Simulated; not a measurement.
# I3GaCu, a composed functional: a self-consistent calculation at fixed positions

Program: an electronic-structure code (development build), plane waves with its own PAW datasets. The cell is a crystal's, with a point defect. It was generated, and needn't be a real material.

## Input

Lengths are in Å, energies in eV and positions fractional. Keys for the starting density, mixing and convergence are left out.

```yaml
crystal:
  lattice:
    - [-0.000362, 5.915169, -0.000212]
    - [5.913729, -0.000362, 0.000124]
    - [2.956568, 2.957603, -5.551936]
  atoms:
    - { symbol: I, position: [0.67762, 0.698649, 0.18677] }
    - { symbol: I, position: [0.420293, 0.911609, 0.718647] }
    - { symbol: I, position: [0.059353, 0.108773, 0.280763] }
    - { symbol: Ga, position: [0.712132, 0.250374, 0.544785] }
    - { symbol: Cu, position: [0.531865, 0.522127, 0.977638] }
kpoints:
  mp_grid: { grid: [4, 4, 3], shift: [0.5, 0.5, 0.5] }
magnetization:
  spin_polarized: false
scf:
  occupations: { method: fermi_dirac, width: 0.0115 }
  lower_state_search: "off"
hamiltonian:
  pseudopotentials: { kind: paw }
  xc: { exchange: r2scan, correlation: pbe }
basis:
  ecutwfc: 500
```

## Result

- Free energy: -33001.3849 eV per cell, -6600.2770 eV per atom (its zero depends on the PAW datasets)
- Energy extrapolated to zero smearing: -33001.3826 eV per cell
- Valence electrons: 83
- k-points at the start of the run: 24
- Spin: not polarised

Electrons near each atom are the smooth valence density's integral over a sphere (radii in Å: I 1.40, Ga 1.40, Cu 1.40). The spheres may overlap, only waves up to 11 Å⁻¹ are summed, and the values aren't ionic charges.

| Atom | Electrons |
|---|---|
| I 1 | 15.12 |
| I 2 | 15.40 |
| I 3 | 15.13 |
| Ga 4 | 12.29 |
| Cu 5 | 18.22 |

Long-wave Fourier components of the smooth valence density, as its integral over the cell times exp(-iG·r), in electrons:

| h k l | d, Å | Re | Im |
|---|---|---|---|
| 0 0 1 | 5.552 | 6.25 | -7.73 |
| 1 0 1 | 5.221 | -6.94 | -22.1 |
| 1 0 0 | 5.220 | -24.8 | 15.0 |
| 0 1 0 | 5.220 | 1.26 | 3.07 |
| 0 1 1 | 5.220 | -23.8 | 21.2 |
| 1 -1 0 | 4.182 | 18.2 | 2.81 |
| 1 1 1 | 4.182 | -6.16 | -5.84 |
| 1 -1 1 | 3.341 | 33.2 | -30.5 |
| 1 -1 -1 | 3.340 | 23.5 | 32.7 |
| 1 1 2 | 3.340 | 24.1 | 28.9 |
| 1 1 0 | 3.340 | 15.7 | -29.8 |
| 1 0 2 | 3.138 | -2.76 | 19.6 |
| 1 0 -1 | 3.138 | -21.1 | 16.7 |
| 0 1 -1 | 3.138 | -18.7 | 13.1 |

This state isn't known to be the ground state.
